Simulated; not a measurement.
# Mg4Pt2Si2, a composed functional: a self-consistent calculation at fixed positions

Program: an electronic-structure code (development build), plane waves with its own PAW datasets. The cell is strained, with displaced atoms. It was generated, and needn't be a real material.

## Input

Lengths are in Å, energies in eV and positions fractional. Keys for the starting density, mixing and convergence are left out.

```yaml
crystal:
  lattice:
    - [2.165283, 3.673144, 0.059038]
    - [-2.079811, 3.623796, 0.009732]
    - [0.099006, 0.079726, 8.587553]
  atoms:
    - { symbol: Mg, position: [0.321952, 0.324887, 0.584577] }
    - { symbol: Mg, position: [0.672587, 0.645076, 0.086276] }
    - { symbol: Mg, position: [0.343688, 0.302156, 0.935091] }
    - { symbol: Mg, position: [0.663855, 0.667492, 0.408588] }
    - { symbol: Pt, position: [0.329077, 0.345796, 0.243666] }
    - { symbol: Pt, position: [0.655125, 0.689544, 0.761533] }
    - { symbol: Si, position: [0.959086, 0.996489, 0.267425] }
    - { symbol: Si, position: [0.005258, 0.003111, 0.746941] }
kpoints:
  mp_grid: { grid: [3, 3, 1], shift: [0, 0, 0] }
magnetization:
  spin_polarized: false
scf:
  occupations: { method: fermi_dirac }
hamiltonian:
  pseudopotentials: { kind: paw }
  xc:
    exchange: pbe
    correlation: pbe
    exx: { coeff: 0.102, omega: 0.137 }
basis:
  ecutwfc: 420
```

## Result

The hybrid ran on the mesh above. Its free energy and density were then corrected to a 5×5×2 mesh, by adding the change that a PBE run showed between the two meshes.

- Free energy: -34020.1490 eV per cell, -4252.5186 eV per atom (its zero depends on the PAW datasets)
- Valence electrons: 84
- k-points at the start of the run: 5
- Spin: not polarised

Electrons near each atom are the smooth valence density's integral over a sphere (radii in Å: Mg 1.40, Pt 1.40, Si 1.40). The spheres may overlap, only waves up to 11 Å⁻¹ are summed, and the values aren't ionic charges.

| Atom | Electrons |
|---|---|
| Mg 1 | 9.09 |
| Mg 2 | 9.21 |
| Mg 3 | 9.18 |
| Mg 4 | 9.18 |
| Pt 5 | 17.33 |
| Pt 6 | 17.25 |
| Si 7 | 3.66 |
| Si 8 | 3.56 |

Long-wave Fourier components of the smooth valence density, as the integral over the cell of the density times exp(-iG·r), in electrons:

| h k l | d, Å | Re | Im |
|---|---|---|---|
| 0 0 1 | 8.585 | 2.16 | -1.48 |
| 0 0 2 | 4.292 | -15.3 | 0.33 |
| 1 0 0 | 3.705 | -25.3 | -0.19 |
| 1 1 0 | 3.647 | -25.9 | -0.29 |
| 0 1 0 | 3.632 | -23.0 | -0.02 |
| 1 0 1 | 3.439 | -9.21 | 0.25 |
| 1 1 1 | 3.379 | 7.95 | -2.12 |
| 1 0 -1 | 3.366 | 5.55 | 0.98 |
| 0 1 -1 | 3.357 | 7.26 | -4.81 |
| 1 1 -1 | 3.335 | -9.33 | 1.35 |
| 0 1 1 | 3.332 | -8.99 | 3.34 |
| 0 0 3 | 2.862 | 0.08 | -0.20 |
| 1 0 2 | 2.846 | -1.43 | -2.14 |
| 1 1 2 | 2.805 | 3.66 | -0.17 |

This state isn't known to be the ground state.
